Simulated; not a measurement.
# Cu2Zn2Cl4, LDA with spin-orbit coupling: a self-consistent calculation at fixed positions

Program: an electronic-structure code (development build), plane waves with its own PAW datasets. The cell is a known structure type with other elements put in, at an estimated volume. It was generated, and needn't be a real material.

## Input

Lengths are in Å, energies in eV and positions fractional. Keys for the starting density, mixing and convergence are left out.

```yaml
crystal:
  lattice:
    - [1.93270196, -7.35914341, 0.0]
    - [0.0, 1.96667682, -3.25658057]
    - [6.52220796, 3.6795717, 0.0]
  atoms:
    - { symbol: Cu, position: [0.0, 0.0, 0.0], spin: 1, spin_axis: [0.87096, 0.49136, 0.0] }
    - { symbol: Cu, position: [0.5, 0.0, 0.0], spin: 1, spin_axis: [0.87096, 0.49136, 0.0] }
    - { symbol: Zn, position: [0.25, 0.5, 0.5] }
    - { symbol: Zn, position: [0.75, 0.5, 0.5] }
    - { symbol: Cl, position: [0.055555, 0.88889, 0.33333] }
    - { symbol: Cl, position: [0.555555, 0.88889, 0.33333] }
    - { symbol: Cl, position: [0.444445, 0.11111, 0.66667] }
    - { symbol: Cl, position: [0.944445, 0.11111, 0.66667] }
kpoints:
  mp_grid: { grid: [3, 6, 3], shift: [0.5, 0.0, 0.0] }
magnetization:
  noncollinear: true
  spin_orbit: true
scf:
  occupations: { method: fermi_dirac }
hamiltonian:
  pseudopotentials: { kind: paw_fr }
  xc: lda
basis:
  ecutwfc: 420
```

## Result

- Free energy: -23781.1721 eV per cell, -2972.6465 eV per atom (its zero depends on the PAW datasets)
- Energy extrapolated to zero smearing: -23781.1090 eV per cell
- Valence electrons: 90
- k-points at the start of the run: 28
- Spin: spinor wavefunctions, with every site's spin moment under 0.01 μB

Electrons near each atom are the smooth valence density's integral over a sphere (radii in Å: Cu 1.40, Zn 1.40, Cl 1.28). The spheres may overlap, only waves up to 11 Å⁻¹ are summed, and the values aren't ionic charges.

| Atom | Electrons |
|---|---|
| Cu 1 | 18.14 |
| Cu 2 | 18.14 |
| Zn 3 | 11.16 |
| Zn 4 | 11.16 |
| Cl 5 | 6.23 |
| Cl 6 | 6.23 |
| Cl 7 | 6.23 |
| Cl 8 | 6.23 |

Long-wave Fourier components of the smooth valence density, as its integral over the cell times exp(-iG·r), in electrons:

| h k l | d, Å | Re | Im |
|---|---|---|---|
| 0 0 1 | 7.159 | 1.66 | 0.00 |
| 0 0 2 | 3.580 | 41.1 | 0.00 |
| 0 1 0 | 3.257 | 24.4 | 0.00 |
| 2 0 0 | 3.257 | 24.4 | 0.00 |
| 2 -1 -1 | 3.257 | 24.4 | 0.00 |
| 0 1 1 | 3.150 | 49.4 | 0.00 |
| 2 0 -1 | 3.150 | 49.4 | 0.00 |
| 2 -1 0 | 3.150 | 49.4 | 0.00 |
| 0 1 -1 | 2.808 | 32.6 | 0.00 |
| 2 0 1 | 2.808 | 32.6 | 0.00 |
| 2 -1 -2 | 2.808 | 32.6 | 0.00 |
| 0 1 2 | 2.614 | 1.31 | 0.00 |
| 2 -1 1 | 2.614 | 1.31 | 0.00 |
| 2 0 -2 | 2.614 | 1.31 | 0.00 |

This state isn't known to be the ground state.
